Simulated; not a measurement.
# In4As4Ca2, r2SCAN: a self-consistent calculation at fixed positions

Program: an electronic-structure code (development build), plane waves with its own PAW datasets. The cell is strained, with displaced atoms. It was generated, and needn't be a real material.

## Input

Lengths are in Å, energies in eV and positions fractional. Keys for the starting density, mixing and convergence are left out.

```yaml
crystal:
  lattice:
    - [4.129221, -0.000643, 0.012677]
    - [-2.065167, 3.66642, -0.049089]
    - [0.05417, -0.210943, 18.324898]
  atoms:
    - { symbol: In, position: [0.36733, 0.644271, 0.174993] }
    - { symbol: In, position: [0.546492, 0.246918, 0.692709] }
    - { symbol: In, position: [0.411069, 0.715714, 0.339845] }
    - { symbol: In, position: [0.621941, 0.270069, 0.825229] }
    - { symbol: As, position: [0.231553, 0.716652, 0.610068] }
    - { symbol: As, position: [0.693956, 0.449562, 0.106111] }
    - { symbol: As, position: [0.219829, 0.637315, 0.863748] }
    - { symbol: As, position: [0.597362, 0.425782, 0.409477] }
    - { symbol: Ca, position: [0.86273, 0.932543, 0.990808] }
    - { symbol: Ca, position: [0.019508, 0.027014, 0.505766] }
kpoints:
  mp_grid: { grid: [5, 5, 1], shift: [0.5, 0.0, 0.5] }
magnetization:
  spin_polarized: false
scf:
  occupations: { method: fermi_dirac }
  lower_state_search: "off"
hamiltonian:
  pseudopotentials: { kind: paw }
  xc: r2scan
basis:
  ecutwfc: 500
```

## Result

- Free energy: -45550.9505 eV per cell, -4555.0950 eV per atom (its zero depends on the PAW datasets)
- Energy extrapolated to zero smearing: -45550.9424 eV per cell
- Valence electrons: 132
- k-points at the start of the run: 13
- Spin: not polarised

Electrons near each atom are the smooth valence density's integral over a sphere (radii in Å: In 1.40, As 1.40, Ca 1.40). The spheres may overlap, only waves up to 11 Å⁻¹ are summed, and the values aren't ionic charges.

| Atom | Electrons |
|---|---|
| In 1 | 11.54 |
| In 2 | 11.58 |
| In 3 | 11.61 |
| In 4 | 11.86 |
| As 5 | 14.18 |
| As 6 | 14.33 |
| As 7 | 14.40 |
| As 8 | 14.46 |
| Ca 9 | 8.34 |
| Ca 10 | 8.47 |

Long-wave Fourier components of the smooth valence density, as its integral over the cell times exp(-iG·r), in electrons:

| h k l | d, Å | Re | Im |
|---|---|---|---|
| 0 0 1 | 18.321 | -2.32 | 5.57 |
| 0 0 2 | 9.161 | -0.24 | 2.44 |
| 0 0 3 | 6.107 | -9.81 | -10.7 |
| 0 0 4 | 4.580 | -39.6 | -1.49 |
| 0 1 0 | 3.665 | -27.0 | 10.8 |
| 0 0 5 | 3.664 | 6.61 | -5.78 |
| 0 1 -1 | 3.610 | -16.0 | -11.0 |
| 1 -1 0 | 3.598 | -15.4 | -10.3 |
| 1 0 0 | 3.597 | -27.0 | -3.73 |
| 0 1 1 | 3.578 | 5.01 | 11.1 |
| 1 -1 1 | 3.542 | 7.70 | -16.3 |
| 1 0 -1 | 3.534 | -3.79 | 2.88 |
| 1 0 1 | 3.526 | 12.2 | 19.4 |
| 1 -1 -1 | 3.519 | -14.0 | 24.2 |

This state isn't known to be the ground state.
